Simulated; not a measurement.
# W, a composed functional: a self-consistent calculation at fixed positions

Program: an electronic-structure code (development build), plane waves with its own PAW datasets. The cell matches entry 9006490 of the Crystallography Open Database, at 1.022 times its volume per atom.

## Input

Lengths are in Å, energies in eV and positions fractional. Keys for the starting density, mixing and convergence are left out.

```yaml
crystal:
  lattice:
    - [-1.60033205, 1.60033205, 1.60033205]
    - [1.60033205, -1.60033205, 1.60033205]
    - [1.60033205, 1.60033205, -1.60033205]
  atoms:
    - { symbol: W, position: [0.0, 0.0, 0.0] }
kpoints:
  mp_grid: { grid: [8, 8, 8], shift: [0.0, 0.0, 0.0] }
magnetization:
  spin_polarized: false
scf:
  occupations: { method: cold, width: 0.2946 }
  lower_state_search: "off"
hamiltonian:
  pseudopotentials: { kind: paw }
  xc:
    exchange: { pbe: { weight: 1.0, kappa: 0.788, mu: 0.1316 } }
    correlation: lda
basis:
  ecutwfc: 420
```

## Result

- Free energy: -10340.0745 eV per cell, -10340.0745 eV per atom (its zero depends on the PAW datasets)
- Energy extrapolated to zero smearing: -10340.0801 eV per cell
- Valence electrons: 14
- k-points at the start of the run: 29
- Spin: not polarised

Electrons near each atom are the smooth valence density's integral over a sphere (radii in Å: W 1.40). The spheres may overlap, only waves up to 11 Å⁻¹ are summed, and the values aren't ionic charges.

| Atom | Electrons |
|---|---|
| W 1 | 12.60 |

Long-wave Fourier components of the smooth valence density, as its integral over the cell times exp(-iG·r), in electrons:

| h k l | d, Å | Re | Im |
|---|---|---|---|
| 0 1 -1 | 2.263 | 4.88 | 0.00 |
| 1 0 0 | 2.263 | 4.88 | 0.00 |
| 0 0 1 | 2.263 | 4.88 | 0.00 |
| 0 1 0 | 2.263 | 4.88 | 0.00 |
| 1 0 -1 | 2.263 | 4.88 | 0.00 |
| 1 -1 0 | 2.263 | 4.88 | 0.00 |
| 1 1 -1 | 1.600 | 2.20 | 0.00 |
| 1 -1 1 | 1.600 | 2.20 | 0.00 |
| 1 -1 -1 | 1.600 | 2.20 | 0.00 |
| 0 1 -2 | 1.307 | 1.06 | 0.00 |
| 0 2 -1 | 1.307 | 1.06 | 0.00 |
| 1 0 1 | 1.307 | 1.06 | 0.00 |
| 1 1 0 | 1.307 | 1.06 | 0.00 |
| 1 1 -2 | 1.307 | 1.06 | 0.00 |

This state isn't known to be the ground state.
